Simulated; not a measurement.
# B, a composed functional: a self-consistent calculation at fixed positions

Program: an electronic-structure code (development build), plane waves with its own PAW datasets. The system is an isolated atom, molecule or cluster in a periodic box.

## Input

Lengths are in Å, energies in eV and positions fractional. Keys for the starting density, mixing and convergence are left out.

```yaml
crystal:
  lattice:
    - [9.320043, 0.0, 0.0]
    - [0.0, 10.057692, 0.0]
    - [0.0, 0.0, 10.105798]
  atoms:
    - { symbol: B, position: [0.360433, 0.023465, 0.694442] }
kpoints:
  mp_grid: { grid: [1, 1, 1], shift: [0.0, 0.0, 0.0] }
magnetization:
  spin_polarized: false
scf:
  occupations: { method: methfessel_paxton, width: 0.0154 }
  lower_state_search: "off"
hamiltonian:
  pseudopotentials: { kind: paw }
  xc:
    exchange: { pbe: { weight: 1.0, kappa: 0.543, mu: 0.1047 } }
    correlation: pbe
basis:
  ecutwfc: 420
```

## Result

- Free energy: -143.5330 eV per cell, -143.5330 eV per atom (its zero depends on the PAW datasets)
- Energy extrapolated to zero smearing: -143.5313 eV per cell
- Valence electrons: 3
- k-points at the start of the run: 1
- Spin: not polarised

Electrons near each atom are the smooth valence density's integral over a sphere (radii in Å: B 1.15). The spheres may overlap, only waves up to 11 Å⁻¹ are summed, and the values aren't ionic charges.

| Atom | Electrons |
|---|---|
| B 1 | 1.86 |

Long-wave Fourier components of the smooth valence density, as its integral over the cell times exp(-iG·r), in electrons:

| h k l | d, Å | Re | Im |
|---|---|---|---|
| 0 0 1 | 10.106 | -0.93 | 2.56 |
| 0 1 0 | 10.058 | 2.69 | -0.40 |
| 1 0 0 | 9.320 | -1.72 | -2.06 |
| 0 1 1 | 7.129 | -0.50 | 2.43 |
| 0 1 -1 | 7.129 | -1.18 | -2.18 |
| 1 0 1 | 6.851 | 2.30 | -0.83 |
| 1 0 -1 | 6.851 | -1.23 | 2.11 |
| 1 1 0 | 6.836 | -1.82 | -1.63 |
| 1 -1 0 | 6.836 | -1.27 | -2.09 |
| 1 1 1 | 5.662 | 1.97 | -1.06 |
| 1 1 -1 | 5.662 | -0.83 | 2.08 |
| 1 -1 1 | 5.662 | 2.19 | -0.44 |
| 1 -1 -1 | 5.662 | -1.40 | 1.74 |
| 0 0 2 | 5.053 | -1.59 | -1.34 |

This state isn't known to be the ground state.
